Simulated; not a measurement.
# Cu2Bi2Ba2, PBE: a self-consistent calculation at fixed positions

Program: an electronic-structure code (development build), plane waves with its own PAW datasets. The cell is strained, with displaced atoms. It was generated, and needn't be a real material.

## Input

Lengths are in Å, energies in eV and positions fractional. Keys for the starting density, mixing and convergence are left out.

```yaml
crystal:
  lattice:
    - [4.606251, 0.1415, 0.011583]
    - [-2.180583, 3.880693, -0.01251]
    - [0.023131, -0.015492, 9.032604]
  atoms:
    - { symbol: Cu, position: [0.267238, 0.640304, 0.749878] }
    - { symbol: Cu, position: [0.695647, 0.362246, 0.278906] }
    - { symbol: Bi, position: [0.291422, 0.699386, 0.242522] }
    - { symbol: Bi, position: [0.733704, 0.404707, 0.755829] }
    - { symbol: Ba, position: [0.981227, 0.942243, 0.029266] }
    - { symbol: Ba, position: [0.961202, 0.008112, 0.495247] }
kpoints:
  mp_grid: { grid: [5, 5, 2], shift: [0.5, 0.0, 0.5] }
magnetization:
  spin_polarized: false
scf:
  occupations: { method: fermi_dirac }
  lower_state_search: "off"
hamiltonian:
  pseudopotentials: { kind: paw }
  xc: pbe
basis:
  ecutwfc: 420
```

## Result

- Free energy: -49943.1363 eV per cell, -8323.8560 eV per atom (its zero depends on the PAW datasets)
- Energy extrapolated to zero smearing: -49943.1151 eV per cell
- Valence electrons: 88
- k-points at the start of the run: 25
- Spin: not polarised

Electrons near each atom are the smooth valence density's integral over a sphere (radii in Å: Cu 1.40, Bi 1.40, Ba 1.40). The spheres may overlap, only waves up to 11 Å⁻¹ are summed, and the values aren't ionic charges.

| Atom | Electrons |
|---|---|
| Cu 1 | 18.74 |
| Cu 2 | 18.56 |
| Bi 3 | 13.17 |
| Bi 4 | 13.21 |
| Ba 5 | 7.49 |
| Ba 6 | 7.44 |

Long-wave Fourier components of the smooth valence density, as the integral over the cell of the density times exp(-iG·r), in electrons:

| h k l | d, Å | Re | Im |
|---|---|---|---|
| 0 0 1 | 9.033 | -2.32 | -1.51 |
| 0 0 2 | 4.516 | -43.0 | 3.92 |
| 1 0 0 | 4.085 | -0.45 | 1.37 |
| 0 1 0 | 3.946 | -22.4 | 5.69 |
| 1 -1 0 | 3.871 | -22.8 | -5.50 |
| 1 0 1 | 3.726 | 12.3 | 0.64 |
| 1 0 -1 | 3.718 | -10.7 | -7.41 |
| 0 1 -1 | 3.621 | 10.2 | 10.0 |
| 0 1 1 | 3.611 | -8.10 | -1.52 |
| 1 -1 1 | 3.566 | -10.4 | -0.78 |
| 1 -1 -1 | 3.550 | 12.1 | 0.79 |
| 1 0 2 | 3.034 | 9.44 | 0.01 |
| 1 0 -2 | 3.025 | 21.7 | 5.29 |
| 0 0 3 | 3.011 | 5.13 | -4.24 |

This state isn't known to be the ground state.
